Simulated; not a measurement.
# K2HgO2, PBE: a self-consistent calculation at fixed positions

Program: an electronic-structure code (development build), plane waves with its own PAW datasets. The cell matches entry 1537420 of the Crystallography Open Database, at 0.976 times its volume per atom.

## Input

Lengths are in Å, energies in eV and positions fractional. Keys for the starting density, mixing and convergence are left out.

```yaml
crystal:
  lattice:
    - [0.0, 3.895719, 0.0]
    - [3.895719, 0.0, 0.0]
    - [1.947859, 1.947859, -6.882965]
  atoms:
    - { symbol: K, position: [0.331, 0.331, 0.338] }
    - { symbol: K, position: [0.669, 0.669, 0.662] }
    - { symbol: Hg, position: [0.0, 0.0, 0.0] }
    - { symbol: O, position: [0.141, 0.141, 0.718] }
    - { symbol: O, position: [0.859, 0.859, 0.282] }
kpoints:
  mp_grid: { grid: [5, 5, 3], shift: [0.0, 0.0, 0.0] }
magnetization:
  spin_polarized: false
scf:
  occupations: { method: gaussian, width: 0.0505 }
  lower_state_search: "off"
hamiltonian:
  pseudopotentials: { kind: paw }
  xc: pbe
basis:
  ecutwfc: 420
```

## Result

- Free energy: -18024.3036 eV per cell, -3604.8607 eV per atom (its zero depends on the PAW datasets)
- Energy extrapolated to zero smearing: -18024.3036 eV per cell
- Valence electrons: 50
- k-points at the start of the run: 24
- Spin: not polarised

Electrons near each atom are the smooth valence density's integral over a sphere (radii in Å: K 1.40, Hg 1.40, O 0.95). The spheres may overlap, only waves up to 11 Å⁻¹ are summed, and the values aren't ionic charges.

| Atom | Electrons |
|---|---|
| K 1 | 7.89 |
| K 2 | 7.89 |
| Hg 3 | 18.96 |
| O 4 | 5.62 |
| O 5 | 5.62 |

Long-wave Fourier components of the smooth valence density, as its integral over the cell times exp(-iG·r), in electrons:

| h k l | d, Å | Re | Im |
|---|---|---|---|
| 0 0 1 | 6.883 | 7.43 | 0.00 |
| 0 1 0 | 3.748 | 15.2 | 0.00 |
| 0 1 1 | 3.748 | 15.2 | 0.00 |
| 1 0 0 | 3.748 | 15.2 | 0.00 |
| 1 0 1 | 3.748 | 15.2 | 0.00 |
| 0 0 2 | 3.442 | -0.59 | 0.00 |
| 0 1 2 | 2.970 | 14.4 | 0.00 |
| 0 1 -1 | 2.970 | 14.4 | 0.00 |
| 1 0 2 | 2.970 | 14.4 | 0.00 |
| 1 0 -1 | 2.970 | 14.4 | 0.00 |
| 1 1 1 | 2.755 | 29.2 | 0.00 |
| 1 -1 0 | 2.755 | 29.2 | 0.00 |
| 1 1 0 | 2.558 | 4.54 | 0.00 |
| 1 -1 1 | 2.558 | 4.54 | 0.00 |

This state isn't known to be the ground state.
